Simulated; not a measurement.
# Y2Pd4SrAg4Sb2, RPBE: a self-consistent calculation at fixed positions

Program: an electronic-structure code (development build), plane waves with its own PAW datasets. The cell is a stack of two films. It was generated, and needn't be a real material.

## Input

Lengths are in Å, energies in eV and positions fractional. Keys for the starting density, mixing and convergence are left out.

```yaml
crystal:
  lattice:
    - [4.985012, 0.118363, 0.000481]
    - [-2.59501, -4.378084, -0.031786]
    - [0.001204, 0.091261, 12.928051]
  atoms:
    - { symbol: "Y", position: [0.832506, 0.658373, 0.225085] }
    - { symbol: "Y", position: [0.556311, 0.001194, 0.30608] }
    - { symbol: Pd, position: [0.870382, 0.194012, 0.074079] }
    - { symbol: Pd, position: [0.191474, 0.336868, 0.266005] }
    - { symbol: Pd, position: [0.399336, 0.199642, 0.061778] }
    - { symbol: Pd, position: [0.371943, 0.703715, 0.069732] }
    - { symbol: Sr, position: [0.326269, 0.351973, 0.468081] }
    - { symbol: Ag, position: [0.324313, 0.351462, 0.717559] }
    - { symbol: Ag, position: [0.672431, 0.027826, 0.80764] }
    - { symbol: Ag, position: [0.012717, 0.716691, 0.643701] }
    - { symbol: Ag, position: [0.009403, 0.698779, 0.873767] }
    - { symbol: Sb, position: [0.335501, 0.330629, 0.90362] }
    - { symbol: Sb, position: [0.70684, 0.007072, 0.615283] }
kpoints:
  mp_grid: { grid: [4, 4, 2], shift: [0.5, 0.0, 0.5] }
magnetization:
  spin_polarized: false
scf:
  occupations: { method: fermi_dirac }
  lower_state_search: "off"
hamiltonian:
  pseudopotentials: { kind: paw }
  xc: rpbe
basis:
  ecutwfc: 420
```

## Result

- Free energy: -82563.2207 eV per cell, -6351.0170 eV per atom (its zero depends on the PAW datasets)
- Energy extrapolated to zero smearing: -82563.1175 eV per cell
- Valence electrons: 210
- k-points at the start of the run: 16
- Spin: not polarised

Electrons near each atom are the smooth valence density's integral over a sphere (radii in Å: Y 1.40, Pd 1.40, Sr 1.40, Ag 1.40, Sb 1.40). The spheres may overlap, only waves up to 11 Å⁻¹ are summed, and the values aren't ionic charges.

| Atom | Electrons |
|---|---|
| Y 1 | 8.99 |
| Y 2 | 9.03 |
| Pd 3 | 17.59 |
| Pd 4 | 17.49 |
| Pd 5 | 17.84 |
| Pd 6 | 17.56 |
| Sr 7 | 8.15 |
| Ag 8 | 18.19 |
| Ag 9 | 18.10 |
| Ag 10 | 18.04 |
| Ag 11 | 18.03 |
| Sb 12 | 13.54 |
| Sb 13 | 13.24 |

Long-wave Fourier components of the smooth valence density, as its integral over the cell times exp(-iG·r), in electrons:

| h k l | d, Å | Re | Im |
|---|---|---|---|
| 0 0 1 | 12.927 | 40.2 | 19.6 |
| 0 0 2 | 6.463 | -19.0 | -23.2 |
| 1 -1 0 | 4.405 | 6.18 | 16.5 |
| 0 1 0 | 4.315 | 0.94 | -20.7 |
| 0 0 3 | 4.309 | 15.6 | -3.62 |
| 1 0 0 | 4.228 | -4.79 | -19.7 |
| 1 -1 1 | 4.179 | 6.23 | 0.52 |
| 1 -1 -1 | 4.161 | -22.4 | 0.97 |
| 0 1 -1 | 4.111 | 13.5 | -16.7 |
| 0 1 1 | 4.075 | -15.0 | -3.35 |
| 1 0 -1 | 4.027 | 0.14 | -15.3 |
| 1 0 1 | 4.010 | -16.1 | -2.49 |
| 1 -1 2 | 3.652 | -0.44 | -0.42 |
| 1 -1 -2 | 3.628 | -15.3 | -12.5 |

This state isn't known to be the ground state.
